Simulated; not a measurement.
# I4Tl2Ag2, PBE: a self-consistent calculation at fixed positions

Program: an electronic-structure code (development build), plane waves with its own PAW datasets. The cell is strained, with displaced atoms. It was generated, and needn't be a real material.

## Input

Lengths are in Å, energies in eV and positions fractional. Keys for the starting density, mixing and convergence are left out.

```yaml
crystal:
  lattice:
    - [-4.178876, 3.960081, 4.101904]
    - [4.021433, -3.987722, 3.96058]
    - [4.19592, 4.004766, -4.131999]
  atoms:
    - { symbol: I, position: [0.654048, 0.183626, 0.892355] }
    - { symbol: I, position: [0.201451, 0.3452, 0.516881] }
    - { symbol: I, position: [0.319453, 0.84494, 0.12788] }
    - { symbol: I, position: [0.83, 0.714668, 0.503836] }
    - { symbol: Tl, position: [0.300793, 0.275918, 0.047323] }
    - { symbol: Tl, position: [0.767498, 0.767635, 0.973372] }
    - { symbol: Ag, position: [0.224867, 0.750068, 0.505855] }
    - { symbol: Ag, position: [0.747755, 0.296378, 0.503071] }
kpoints:
  mp_grid: { grid: [3, 3, 3], shift: [0.5, 0.5, 0.0] }
magnetization:
  spin_polarized: false
scf:
  occupations: { method: fermi_dirac }
hamiltonian:
  pseudopotentials: { kind: paw }
  xc: pbe
basis:
  ecutwfc: 420
```

## Result

- Free energy: -68124.0036 eV per cell, -8515.5004 eV per atom (its zero depends on the PAW datasets)
- Energy extrapolated to zero smearing: -68124.0036 eV per cell
- Valence electrons: 132
- k-points at the start of the run: 14
- Spin: not polarised

Electrons near each atom are the smooth valence density's integral over a sphere (radii in Å: I 1.40, Tl 1.40, Ag 1.40). The spheres may overlap, only waves up to 11 Å⁻¹ are summed, and the values aren't ionic charges.

| Atom | Electrons |
|---|---|
| I 1 | 15.09 |
| I 2 | 15.09 |
| I 3 | 15.08 |
| I 4 | 15.13 |
| Tl 5 | 11.17 |
| Tl 6 | 11.15 |
| Ag 7 | 17.97 |
| Ag 8 | 17.89 |

Long-wave Fourier components of the smooth valence density, as its integral over the cell times exp(-iG·r), in electrons:

| h k l | d, Å | Re | Im |
|---|---|---|---|
| 1 0 -1 | 5.871 | -6.24 | 0.69 |
| 0 0 1 | 5.729 | -20.4 | 0.12 |
| 1 -1 0 | 5.706 | -20.3 | -12.5 |
| 0 1 -1 | 5.684 | 13.1 | -2.02 |
| 1 0 0 | 5.644 | -2.78 | -1.71 |
| 0 1 0 | 5.639 | -2.68 | 1.63 |
| 1 -1 -1 | 4.106 | 12.1 | 0.55 |
| 1 1 -1 | 4.029 | 2.33 | 1.77 |
| 1 -1 1 | 3.982 | 9.87 | 1.22 |
| 1 0 -2 | 3.379 | 36.1 | 4.03 |
| 2 -1 -1 | 3.361 | -24.4 | -2.74 |
| 1 1 -2 | 3.348 | 10.1 | 8.91 |
| 2 0 -1 | 3.327 | 5.87 | 4.05 |
| 0 1 -2 | 3.308 | -23.1 | 0.07 |

This state isn't known to be the ground state.
